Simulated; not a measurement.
# Eu2Ir2In8, PBE: a self-consistent calculation at fixed positions

Program: an electronic-structure code (development build), plane waves with its own PAW datasets. The cell is strained, with displaced atoms. It was generated, and needn't be a real material.

## Input

Lengths are in Å, energies in eV and positions fractional. Keys for the starting density, mixing and convergence are left out.

```yaml
crystal:
  lattice:
    - [4.642295, -0.089989, -0.023426]
    - [2.489403, -8.739715, -0.047056]
    - [0.037516, -0.030271, -7.226808]
  atoms:
    - { symbol: Eu, position: [0.380891, 0.258081, 0.762521] }
    - { symbol: Eu, position: [0.628977, 0.744394, 0.23801] }
    - { symbol: Ir, position: [0.733318, 0.563174, 0.762234] }
    - { symbol: Ir, position: [0.292108, 0.440128, 0.233906] }
    - { symbol: In, position: [0.232237, 0.630911, 0.94495] }
    - { symbol: In, position: [0.784519, 0.384746, 0.451663] }
    - { symbol: In, position: [0.767823, 0.374976, 0.028534] }
    - { symbol: In, position: [0.198985, 0.628842, 0.543455] }
    - { symbol: In, position: [0.541491, 0.875838, 0.765823] }
    - { symbol: In, position: [0.43428, 0.11898, 0.241652] }
    - { symbol: In, position: [0.992744, 0.987386, 0.006476] }
    - { symbol: In, position: [0.009509, 0.981484, 0.48291] }
kpoints:
  mp_grid: { grid: [4, 2, 3], shift: [0.5, 0.5, 0.0] }
magnetization:
  spin_polarized: false
scf:
  occupations: { method: fermi_dirac }
  lower_state_search: "off"
hamiltonian:
  pseudopotentials: { kind: paw }
  xc: pbe
basis:
  ecutwfc: 420
```

## Result

- Free energy: -86176.5482 eV per cell, -7181.3790 eV per atom (its zero depends on the PAW datasets)
- Energy extrapolated to zero smearing: -86175.6144 eV per cell
- Valence electrons: 172
- k-points at the start of the run: 12
- Spin: not polarised

Electrons near each atom are the smooth valence density's integral over a sphere (radii in Å: Eu 1.40, Ir 1.40, In 1.40). The spheres may overlap, only waves up to 11 Å⁻¹ are summed, and the values aren't ionic charges.

| Atom | Electrons |
|---|---|
| Eu 1 | 14.70 |
| Eu 2 | 14.71 |
| Ir 3 | 16.04 |
| Ir 4 | 15.96 |
| In 5 | 11.69 |
| In 6 | 11.53 |
| In 7 | 11.71 |
| In 8 | 11.55 |
| In 9 | 11.48 |
| In 10 | 11.45 |
| In 11 | 11.44 |
| In 12 | 11.39 |

Long-wave Fourier components of the smooth valence density, as its integral over the cell times exp(-iG·r), in electrons:

| h k l | d, Å | Re | Im |
|---|---|---|---|
| 0 1 0 | 8.690 | -23.6 | 3.99 |
| 0 0 1 | 7.226 | 6.99 | -0.22 |
| 0 1 1 | 5.578 | -6.97 | -3.67 |
| 0 1 -1 | 5.535 | 5.45 | 1.75 |
| 1 1 0 | 4.526 | 1.62 | 1.13 |
| 1 0 0 | 4.440 | -14.2 | -0.32 |
| 0 2 0 | 4.345 | 13.9 | 3.78 |
| 1 1 1 | 3.857 | 6.14 | -1.21 |
| 1 1 -1 | 3.816 | -6.14 | 1.36 |
| 1 0 1 | 3.796 | -9.63 | 0.98 |
| 1 0 -1 | 3.770 | -1.54 | 0.96 |
| 0 2 1 | 3.737 | 5.62 | -2.28 |
| 0 2 -1 | 3.711 | -8.10 | 3.30 |
| 1 2 0 | 3.692 | 6.71 | 1.67 |

This state isn't known to be the ground state.
